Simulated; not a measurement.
# Ga2ZnTl4, PBE: a self-consistent calculation at fixed positions

Program: an electronic-structure code (development build), plane waves with its own PAW datasets. The cell is a known structure type with other elements put in, then strained and with its atoms displaced. It was generated, and needn't be a real material.

## Input

Lengths are in Å, energies in eV and positions fractional. Keys for the starting density, mixing and convergence are left out.

```yaml
crystal:
  lattice:
    - [-0.000626, 5.788238, 0.041134]
    - [5.329116, -0.000626, -0.074591]
    - [2.738812, 2.852686, -5.916112]
  atoms:
    - { symbol: Ga, position: [0.503945, 0.50512, 0.99562] }
    - { symbol: Ga, position: [0.749459, 0.263091, 0.49675] }
    - { symbol: Zn, position: [0.004924, 0.99824, 0.999991] }
    - { symbol: Tl, position: [0.379575, 0.381978, 0.750856] }
    - { symbol: Tl, position: [0.625412, 0.122065, 0.246024] }
    - { symbol: Tl, position: [0.871905, 0.871889, 0.752998] }
    - { symbol: Tl, position: [0.119102, 0.619333, 0.25309] }
kpoints:
  mp_grid: { grid: [4, 4, 3], shift: [0.5, 0.0, 0.5] }
magnetization:
  spin_polarized: false
scf:
  occupations: { method: gaussian, width: 0.0339 }
  lower_state_search: "off"
hamiltonian:
  pseudopotentials: { kind: paw }
  xc: pbe
basis:
  ecutwfc: 420
```

## Result

- Free energy: -56655.6556 eV per cell, -8093.6651 eV per atom (its zero depends on the PAW datasets)
- Energy extrapolated to zero smearing: -56655.6543 eV per cell
- Valence electrons: 90
- k-points at the start of the run: 24
- Spin: not polarised

Electrons near each atom are the smooth valence density's integral over a sphere (radii in Å: Ga 1.40, Zn 1.40, Tl 1.40). The spheres may overlap, only waves up to 11 Å⁻¹ are summed, and the values aren't ionic charges.

| Atom | Electrons |
|---|---|
| Ga 1 | 12.45 |
| Ga 2 | 12.41 |
| Zn 3 | 11.60 |
| Tl 4 | 11.51 |
| Tl 5 | 11.49 |
| Tl 6 | 11.51 |
| Tl 7 | 11.52 |

Long-wave Fourier components of the smooth valence density, as its integral over the cell times exp(-iG·r), in electrons:

| h k l | d, Å | Re | Im |
|---|---|---|---|
| 0 0 1 | 5.897 | 11.1 | 0.09 |
| 1 0 0 | 5.225 | -0.95 | 11.9 |
| 1 0 1 | 5.167 | -0.86 | -11.8 |
| 0 1 1 | 4.905 | -0.29 | 10.7 |
| 0 1 0 | 4.808 | -2.25 | -10.2 |
| 1 1 1 | 3.920 | 9.62 | 1.43 |
| 1 -1 0 | 3.920 | 9.64 | -0.91 |
| 1 -1 -1 | 3.309 | 28.0 | -30.2 |
| 1 1 2 | 3.280 | 27.9 | -30.6 |
| 1 0 -1 | 3.274 | -1.00 | -8.56 |
| 1 1 0 | 3.249 | 27.2 | 28.3 |
| 1 0 2 | 3.231 | -0.77 | 9.08 |
| 1 -1 1 | 3.221 | 27.6 | 30.5 |
| 0 1 2 | 3.204 | -1.25 | -10.2 |

This state isn't known to be the ground state.
